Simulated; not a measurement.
# Cu4Ce2Li2, PBE: a self-consistent calculation at fixed positions

Program: an electronic-structure code (development build), plane waves with its own PAW datasets. The cell is a known structure type with other elements put in, at an estimated volume. It was generated, and needn't be a real material.

## Input

Lengths are in Å, energies in eV and positions fractional. Keys for the starting density, mixing and convergence are left out.

```yaml
crystal:
  lattice:
    - [3.99602191, 0.0, 0.0]
    - [1.99801045, -8.12149825, 0.0]
    - [0.0, 0.0, -4.06704204]
  atoms:
    - { symbol: Cu, position: [0.459, 0.082, 0.75] }
    - { symbol: Cu, position: [0.541, 0.918, 0.25] }
    - { symbol: Ce, position: [0.099, 0.802, 0.75] }
    - { symbol: Ce, position: [0.901, 0.198, 0.25] }
    - { symbol: Cu, position: [0.754, 0.492, 0.75] }
    - { symbol: Cu, position: [0.246, 0.508, 0.25] }
    - { symbol: Li, position: [0.316, 0.368, 0.75] }
    - { symbol: Li, position: [0.684, 0.632, 0.25] }
kpoints:
  mp_grid: { grid: [5, 3, 5], shift: [0.0, 0.0, 0.5] }
magnetization:
  spin_polarized: true
scf:
  occupations: { method: fermi_dirac }
hamiltonian:
  pseudopotentials: { kind: paw }
  xc: pbe
basis:
  ecutwfc: 420
```

## Result

- Free energy: -40060.7099 eV per cell, -5007.5887 eV per atom (its zero depends on the PAW datasets)
- Energy extrapolated to zero smearing: -40060.4697 eV per cell
- Valence electrons: 106
- k-points at the start of the run: 24
- Spin: collinear
- Total spin moment of the cell: about 2.0 μB

Electrons near each atom are the smooth valence density's integral over a sphere (radii in Å: Cu 1.40, Ce 1.40, Li 1.40). The spheres may overlap, only waves up to 11 Å⁻¹ are summed, and the values aren't ionic charges. The spin moments are the program's own, from other spheres that don't overlap.

| Atom | Electrons | Spin moment, μB |
|---|---|---|
| Cu 1 | 18.66 | 0.01 |
| Cu 2 | 18.66 | 0.01 |
| Ce 3 | 9.37 | 0.74 |
| Ce 4 | 9.37 | 0.74 |
| Cu 5 | 18.47 | 0.00 |
| Cu 6 | 18.47 | 0.00 |
| Li 7 | 3.45 | 0.01 |
| Li 8 | 3.45 | 0.01 |

Long-wave Fourier components of the smooth valence density, as its integral over the cell times exp(-iG·r), in electrons:

| h k l | d, Å | Re | Im |
|---|---|---|---|
| 0 1 0 | 8.121 | -1.79 | 0.00 |
| 0 2 0 | 4.061 | 37.9 | 0.00 |
| 1 0 0 | 3.880 | -21.4 | 0.00 |
| 1 1 0 | 3.880 | -21.4 | 0.00 |
| 0 1 1 | 3.636 | 8.82 | 0.00 |
| 0 1 -1 | 3.636 | -8.82 | 0.00 |
| 1 2 0 | 3.215 | -23.0 | 0.00 |
| 1 -1 0 | 3.215 | -23.0 | 0.00 |
| 0 2 1 | 2.874 | 12.8 | 0.00 |
| 0 2 -1 | 2.874 | -12.8 | 0.00 |
| 1 0 1 | 2.808 | -13.0 | 0.00 |
| 1 0 -1 | 2.808 | 13.0 | 0.00 |
| 1 1 1 | 2.808 | 13.0 | 0.00 |
| 1 1 -1 | 2.808 | -13.0 | 0.00 |

This state isn't known to be the ground state. An open f shell has many self-consistent states, and a run often ends in a higher one.
